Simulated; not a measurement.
# Ga2Ti2Gd2, r2SCAN: a self-consistent calculation at fixed positions

Program: an electronic-structure code (development build), plane waves with its own PAW datasets. The cell is a known structure type with other elements put in, at an estimated volume. It was generated, and needn't be a real material.

## Input

Lengths are in Å, energies in eV and positions fractional. Keys for the starting density, mixing and convergence are left out.

```yaml
crystal:
  lattice:
    - [0.0, 4.050862, 0.0]
    - [4.050862, 0.0, 0.0]
    - [2.025431, 2.025431, -7.700125]
  atoms:
    - { symbol: Ga, position: [0.1268, 0.1268, 0.7464] }
    - { symbol: Ga, position: [0.8732, 0.8732, 0.2536] }
    - { symbol: Ti, position: [0.5, 0.0, 0.0] }
    - { symbol: Ti, position: [0.0, 0.5, 0.0] }
    - { symbol: Gd, position: [0.3251, 0.3251, 0.3498] }
    - { symbol: Gd, position: [0.6749, 0.6749, 0.6502] }
kpoints:
  mp_grid: { grid: [5, 5, 3], shift: [0.0, 0.0, 0.5] }
magnetization:
  spin_polarized: false
scf:
  occupations: { method: fermi_dirac, width: 0.135 }
  lower_state_search: standard
hamiltonian:
  pseudopotentials: { kind: paw }
  xc: r2scan
basis:
  ecutwfc: 500
```

## Result

- Free energy: -31267.9897 eV per cell, -5211.3316 eV per atom (its zero depends on the PAW datasets)
- Energy extrapolated to zero smearing: -31267.6432 eV per cell
- Valence electrons: 86
- k-points at the start of the run: 24
- Spin: not polarised

Electrons near each atom are the smooth valence density's integral over a sphere (radii in Å: Ga 1.40, Ti 1.40, Gd 1.40). The spheres may overlap, only waves up to 11 Å⁻¹ are summed, and the values aren't ionic charges.

| Atom | Electrons |
|---|---|
| Ga 1 | 12.35 |
| Ga 2 | 12.35 |
| Ti 3 | 10.75 |
| Ti 4 | 10.75 |
| Gd 5 | 15.85 |
| Gd 6 | 15.85 |

Long-wave Fourier components of the smooth valence density, as its integral over the cell times exp(-iG·r), in electrons:

| h k l | d, Å | Re | Im |
|---|---|---|---|
| 0 0 1 | 7.700 | 2.33 | 0.00 |
| 0 1 0 | 3.918 | 2.95 | 0.00 |
| 0 1 1 | 3.918 | 2.95 | 0.00 |
| 1 0 0 | 3.918 | 2.95 | 0.00 |
| 1 0 1 | 3.918 | 2.95 | 0.00 |
| 0 0 2 | 3.850 | -11.4 | 0.00 |
| 0 1 2 | 3.180 | 7.92 | 0.00 |
| 0 1 -1 | 3.180 | 7.92 | 0.00 |
| 1 0 2 | 3.180 | 7.92 | 0.00 |
| 1 0 -1 | 3.180 | 7.92 | 0.00 |
| 1 1 1 | 2.864 | 24.1 | 0.00 |
| 1 -1 0 | 2.864 | 24.1 | 0.00 |
| 1 1 0 | 2.685 | -24.7 | 0.00 |
| 1 1 2 | 2.685 | -24.7 | 0.00 |

This state isn't known to be the ground state.
